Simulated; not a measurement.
# Ni2O4, BLYP: a self-consistent calculation at fixed positions

Program: an electronic-structure code (development build), plane waves with its own PAW datasets. The cell is a known structure type with other elements put in, then strained and with its atoms displaced. It was generated, and needn't be a real material.

## Input

Lengths are in Å, energies in eV and positions fractional. Keys for the starting density, mixing and convergence are left out.

```yaml
crystal:
  lattice:
    - [4.432163, -0.064203, -0.129121]
    - [-0.064203, 4.436965, 0.054346]
    - [-0.089271, 0.037573, 2.922667]
  atoms:
    - { symbol: Ni, position: [0.018485, 0.016714, 0.037099] }
    - { symbol: Ni, position: [0.519841, 0.542276, 0.494955] }
    - { symbol: O, position: [0.247906, 0.316616, 0.971755] }
    - { symbol: O, position: [0.162797, 0.841346, 0.490545] }
    - { symbol: O, position: [0.724479, 0.717077, 0.996435] }
    - { symbol: O, position: [0.774989, 0.187955, 0.56445] }
kpoints:
  mp_grid: { grid: [4, 4, 6], shift: [0.0, 0.0, 0.5] }
magnetization:
  spin_polarized: false
scf:
  occupations: { method: gaussian, width: 0.0342 }
  lower_state_search: "off"
hamiltonian:
  pseudopotentials: { kind: paw }
  xc: blyp
basis:
  ecutwfc: 420
```

## Result

- Free energy: -13966.1952 eV per cell, -2327.6992 eV per atom (its zero depends on the PAW datasets)
- Energy extrapolated to zero smearing: -13966.1927 eV per cell
- Valence electrons: 60
- k-points at the start of the run: 48
- Spin: not polarised

Electrons near each atom are the smooth valence density's integral over a sphere (radii in Å: Ni 1.38, O 0.95). The spheres may overlap, only waves up to 11 Å⁻¹ are summed, and the values aren't ionic charges.

| Atom | Electrons |
|---|---|
| Ni 1 | 19.89 |
| Ni 2 | 18.00 |
| O 3 | 5.63 |
| O 4 | 5.72 |
| O 5 | 5.63 |
| O 6 | 5.53 |

Long-wave Fourier components of the smooth valence density, as its integral over the cell times exp(-iG·r), in electrons:

| h k l | d, Å | Re | Im |
|---|---|---|---|
| 0 1 0 | 4.435 | 2.03 | 2.31 |
| 1 0 0 | 4.425 | 2.75 | 0.77 |
| 1 -1 0 | 3.177 | 30.0 | 1.71 |
| 1 1 0 | 3.090 | 26.1 | -7.05 |
| 0 0 1 | 2.918 | -0.14 | -1.17 |
| 1 0 -1 | 2.505 | 22.1 | -0.76 |
| 0 1 1 | 2.465 | 19.5 | -6.31 |
| 0 1 -1 | 2.412 | 15.6 | -1.80 |
| 1 0 1 | 2.373 | 18.8 | -5.17 |
| 0 2 0 | 2.217 | 11.6 | -6.23 |
| 1 -1 -1 | 2.216 | 11.4 | 4.39 |
| 2 0 0 | 2.212 | 10.5 | -8.55 |
| 1 1 -1 | 2.148 | -10.8 | 3.68 |
| 1 1 1 | 2.096 | -12.8 | -1.04 |

This state isn't known to be the ground state.
